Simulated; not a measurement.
# Os2In6, a composed functional +U: a self-consistent calculation at fixed positions

Program: an electronic-structure code (development build), plane waves with its own PAW datasets. The cell is a known structure type with other elements put in, at an estimated volume. It was generated, and needn't be a real material.

## Input

Lengths are in Å, energies in eV and positions fractional. Keys for the starting density, mixing and convergence are left out.

```yaml
crystal:
  lattice:
    - [5.675582, 0.0, 0.0]
    - [0.0, 5.675582, 0.0]
    - [0.0, 0.0, 5.675582]
  atoms:
    - { symbol: Os, position: [0.0, 0.0, 0.0] }
    - { symbol: Os, position: [0.5, 0.5, 0.5] }
    - { symbol: In, position: [0.25, 0.0, 0.5] }
    - { symbol: In, position: [0.5, 0.75, 0.0] }
    - { symbol: In, position: [0.75, 0.0, 0.5] }
    - { symbol: In, position: [0.5, 0.25, 0.0] }
    - { symbol: In, position: [0.0, 0.5, 0.75] }
    - { symbol: In, position: [0.0, 0.5, 0.25] }
kpoints:
  mp_grid: { grid: [3, 3, 3], shift: [0.0, 0.0, 0.0] }
magnetization:
  spin_polarized: false
scf:
  occupations: { method: fermi_dirac }
  lower_state_search: "off"
hamiltonian:
  pseudopotentials: { kind: paw }
  xc: { exchange: r2scan, correlation: pbesol }
  hubbard:
    projectors: all-electron-ortho-atomic
    sites: [{ species: Os, l: d, u_eff: 2.8 }]
basis:
  ecutwfc: 500
```

## Result

- Free energy: -56536.9646 eV per cell, -7067.1206 eV per atom (its zero depends on the PAW datasets)
- Energy extrapolated to zero smearing: -56536.9573 eV per cell
- Valence electrons: 110
- k-points at the start of the run: 4
- Spin: not polarised

Electrons near each atom are the smooth valence density's integral over a sphere (radii in Å: Os 1.40, In 1.40). The spheres may overlap, only waves up to 11 Å⁻¹ are summed, and the values aren't ionic charges.

| Atom | Electrons |
|---|---|
| Os 1 | 14.54 |
| Os 2 | 14.54 |
| In 3 | 11.38 |
| In 4 | 11.38 |
| In 5 | 11.38 |
| In 6 | 11.38 |
| In 7 | 11.38 |
| In 8 | 11.38 |

Eigenvalues of the Hubbard occupation matrices (for one spin):

- Os 1 5d: 0.62 0.62 0.82 0.82 0.82
- Os 2 5d: 0.62 0.62 0.82 0.82 0.82

Long-wave Fourier components of the smooth valence density, as its integral over the cell times exp(-iG·r), in electrons:

| h k l | d, Å | Re | Im |
|---|---|---|---|
| 0 1 1 | 4.013 | 4.68 | 0.00 |
| 0 1 -1 | 4.013 | 4.68 | 0.00 |
| 1 0 1 | 4.013 | 4.68 | 0.00 |
| 1 0 -1 | 4.013 | 4.68 | 0.00 |
| 1 1 0 | 4.013 | 4.68 | 0.00 |
| 1 -1 0 | 4.013 | 4.68 | 0.00 |
| 0 0 2 | 2.838 | 31.7 | 0.00 |
| 0 2 0 | 2.838 | 31.7 | 0.00 |
| 2 0 0 | 2.838 | 31.7 | 0.00 |
| 0 1 2 | 2.538 | 25.7 | 0.00 |
| 0 1 -2 | 2.538 | 25.7 | 0.00 |
| 0 2 1 | 2.538 | -25.7 | 0.00 |
| 0 2 -1 | 2.538 | -25.7 | 0.00 |
| 1 0 2 | 2.538 | -25.7 | 0.00 |

This state isn't known to be the ground state.
